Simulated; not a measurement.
# YGe2Rh2, r2SCAN: a self-consistent calculation at fixed positions

Program: an electronic-structure code (development build), plane waves with its own PAW datasets. The cell matches entry 1538025 of the Crystallography Open Database, at 0.998 times its volume per atom.

## Input

Lengths are in Å, energies in eV and positions fractional. Keys for the starting density, mixing and convergence are left out.

```yaml
crystal:
  lattice:
    - [-2.0499682, 2.0499682, 5.09968934]
    - [2.0499682, -2.0499682, 5.09968934]
    - [2.0499682, 2.0499682, -5.09968934]
  atoms:
    - { symbol: "Y", position: [0.0, 0.0, 0.0] }
    - { symbol: Ge, position: [0.378, 0.378, 0.0] }
    - { symbol: Ge, position: [0.622, 0.622, 0.0] }
    - { symbol: Rh, position: [0.75, 0.25, 0.5] }
    - { symbol: Rh, position: [0.25, 0.75, 0.5] }
kpoints:
  mp_grid: { grid: [5, 5, 6], shift: [0.0, 0.0, 0.0] }
magnetization:
  spin_polarized: false
scf:
  occupations: { method: fermi_dirac }
  lower_state_search: "off"
hamiltonian:
  pseudopotentials: { kind: paw }
  xc: r2scan
basis:
  ecutwfc: 500
```

## Result

- Free energy: -25300.9163 eV per cell, -5060.1833 eV per atom (its zero depends on the PAW datasets)
- Energy extrapolated to zero smearing: -25300.8788 eV per cell
- Valence electrons: 73
- k-points at the start of the run: 48
- Spin: not polarised

Electrons near each atom are the smooth valence density's integral over a sphere (radii in Å: Y 1.40, Ge 1.40, Rh 1.40). The spheres may overlap, only waves up to 11 Å⁻¹ are summed, and the values aren't ionic charges.

| Atom | Electrons |
|---|---|
| Y 1 | 8.88 |
| Ge 2 | 13.49 |
| Ge 3 | 13.49 |
| Rh 4 | 16.53 |
| Rh 5 | 16.53 |

Long-wave Fourier components of the smooth valence density, as its integral over the cell times exp(-iG·r), in electrons:

| h k l | d, Å | Re | Im |
|---|---|---|---|
| 1 1 -1 | 5.100 | -19.7 | 0.00 |
| 0 1 0 | 3.804 | -9.11 | 0.00 |
| 0 1 -1 | 3.804 | -9.11 | 0.00 |
| 1 0 0 | 3.804 | -9.11 | 0.00 |
| 1 0 -1 | 3.804 | -9.11 | 0.00 |
| 0 0 1 | 2.899 | 3.06 | 0.00 |
| 1 -1 0 | 2.899 | 3.05 | 0.00 |
| 1 2 -2 | 2.617 | 16.2 | 0.00 |
| 1 2 -1 | 2.617 | 16.2 | 0.00 |
| 2 1 -2 | 2.617 | 16.2 | 0.00 |
| 2 1 -1 | 2.617 | 16.2 | 0.00 |
| 2 2 -2 | 2.550 | 4.90 | 0.00 |
| 0 2 -1 | 2.520 | 22.9 | 0.00 |
| 1 1 0 | 2.520 | 22.9 | 0.00 |

This state isn't known to be the ground state.
